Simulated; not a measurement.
# NiO2H2, Hartree-Fock: a self-consistent calculation at fixed positions

Program: an electronic-structure code (development build), plane waves with its own PAW datasets. The cell is a known structure type with other elements put in, then strained and with its atoms displaced. It was generated, and needn't be a real material.

## Input

Lengths are in Å, energies in eV and positions fractional. Keys for the starting density, mixing and convergence are left out.

```yaml
crystal:
  lattice:
    - [3.196637, 0.002142, 0.042115]
    - [-1.596464, 2.774256, 0.002129]
    - [0.062038, 0.03944, 4.70537]
  atoms:
    - { symbol: Ni, position: [0.986188, 0.008156, 0.984093], spin: 2.0 }
    - { symbol: O, position: [0.345612, 0.670704, 0.234438] }
    - { symbol: O, position: [0.675976, 0.348631, 0.783638] }
    - { symbol: H, position: [0.357016, 0.736457, 0.479701] }
    - { symbol: H, position: [0.61997, 0.286702, 0.554056] }
kpoints:
  mp_grid: { grid: [4, 4, 2], shift: [0, 0, 0] }
magnetization:
  spin_polarized: true
scf:
  occupations: { method: gaussian, width: 0.0567 }
hamiltonian:
  pseudopotentials: { kind: paw }
  xc: hf
basis:
  ecutwfc: 420
```

## Result

The hybrid ran on the mesh above. Its free energy and density were then corrected to a 6×6×4 mesh, by adding the change that a PBE run showed between the two meshes.

- Free energy: -6952.7939 eV per cell, -1390.5588 eV per atom (its zero depends on the PAW datasets)
- Valence electrons: 32
- k-points at the start of the run: 20
- Spin: collinear
- Total spin moment of the cell: about 2.0 μB

Electrons near each atom are the smooth valence density's integral over a sphere (radii in Å: Ni 1.38, O 0.95, H 0.66). The spheres may overlap, only waves up to 11 Å⁻¹ are summed, and the values aren't ionic charges. The spin moments are the program's own, from other spheres that don't overlap.

| Atom | Electrons | Spin moment, μB |
|---|---|---|
| Ni 1 | 17.18 | 1.88 |
| O 2 | 5.79 | 0.04 |
| O 3 | 5.90 | 0.04 |
| H 4 | 0.68 | 0.00 |
| H 5 | 0.77 | 0.00 |

Long-wave Fourier components of the smooth valence density, as its integral over the cell times exp(-iG·r), in electrons:

| h k l | d, Å | Re | Im |
|---|---|---|---|
| 0 0 1 | 4.704 | 15.8 | 1.54 |
| 0 1 0 | 2.775 | 8.21 | -0.39 |
| 1 0 0 | 2.771 | 7.91 | 1.40 |
| 1 -1 0 | 2.768 | 8.28 | 1.72 |
| 1 0 1 | 2.421 | 5.07 | 3.11 |
| 0 1 1 | 2.408 | 18.1 | -0.17 |
| 1 -1 1 | 2.401 | 18.4 | 2.44 |
| 0 1 -1 | 2.373 | 4.80 | -1.77 |
| 1 -1 -1 | 2.371 | 5.03 | 0.16 |
| 1 0 -1 | 2.355 | 18.2 | -0.11 |
| 0 0 2 | 2.352 | 5.02 | 3.06 |
| 1 0 2 | 1.821 | 10.4 | 2.56 |
| 0 1 2 | 1.809 | 13.2 | 0.89 |
| 1 -1 2 | 1.805 | 12.3 | 2.85 |

This state isn't known to be the ground state.
